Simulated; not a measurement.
# Fe2, PBE: a self-consistent calculation at fixed positions

Program: an electronic-structure code (development build), plane waves with its own PAW datasets. The cell is a known structure type with other elements put in, at an estimated volume. It was generated, and needn't be a real material.

## Input

Lengths are in Å, energies in eV and positions fractional. Keys for the starting density, mixing and convergence are left out.

```yaml
crystal:
  lattice:
    - [3.64247054, 1.76391879, 1.75210713]
    - [1.90410404, 3.53448533, 1.65116398]
    - [1.7724563, 1.74278137, 3.53758291]
  atoms:
    - { symbol: Fe, position: [0.032479348, 0.000474487, 0.95898253], spin: 3.18, spin_axis: [0.39766, 0.91739, -0.01607] }
    - { symbol: Fe, position: [0.51332918, 0.478567403, 0.481264711], spin: 3.18, spin_axis: [0.34731, -0.19162, -0.91796] }
kpoints:
  mp_grid: { grid: [8, 8, 8], shift: [0.0, 0.5, 0.0] }
magnetization:
  noncollinear: true
  spin_orbit: false
scf:
  occupations: { method: fermi_dirac }
hamiltonian:
  pseudopotentials: { kind: paw }
  xc: pbe
basis:
  ecutwfc: 420
```

## Result

The moments were held by a constraint that the input above leaves out: spin_locking {"lock_directions": true}.

- Free energy: -8960.6258 eV per cell, -4480.3129 eV per atom (its zero depends on the PAW datasets)
- Energy extrapolated to zero smearing: -8960.5770 eV per cell
- Valence electrons: 32
- k-points at the start of the run: 256
- Spin: spinor wavefunctions
- Total spin moment of the cell: about (1.4, 1.4, -1.8) μB

Electrons near each atom are the smooth valence density's integral over a sphere (radii in Å: Fe 1.40). The spheres may overlap, only waves up to 11 Å⁻¹ are summed, and the values aren't ionic charges. The spin moments are the program's own, under a smooth weight round each atom that overlaps its neighbours', so an atom can show some of a neighbour's spin and they needn't add up to the total.

| Atom | Electrons | Spin moment (x, y, z), μB |
|---|---|---|
| Fe 1 | 16.00 | 0.75, 1.71, -0.06 |
| Fe 2 | 16.00 | 0.66, -0.33, -1.72 |

Long-wave Fourier components of the smooth valence density, as its integral over the cell times exp(-iG·r), in electrons:

| h k l | d, Å | Re | Im |
|---|---|---|---|
| 1 1 1 | 4.096 | 0.17 | -1.55 |
| 0 0 1 | 2.226 | -0.24 | 1.26 |
| 1 1 0 | 2.160 | 17.7 | -1.39 |
| 1 0 0 | 2.154 | -0.15 | -1.07 |
| 0 1 0 | 2.151 | 0.08 | -1.24 |
| 1 0 1 | 2.069 | 17.2 | 0.75 |
| 2 2 2 | 2.048 | 16.6 | 3.69 |
| 0 1 1 | 2.019 | 16.3 | 4.22 |
| 2 1 1 | 1.811 | 14.9 | -0.51 |
| 1 1 2 | 1.800 | 14.3 | 4.38 |
| 1 2 1 | 1.773 | 14.3 | 2.54 |
| 2 2 1 | 1.700 | 0.08 | -2.62 |
| 2 1 2 | 1.644 | 0.10 | -0.66 |
| 1 2 2 | 1.592 | 0.27 | -0.70 |
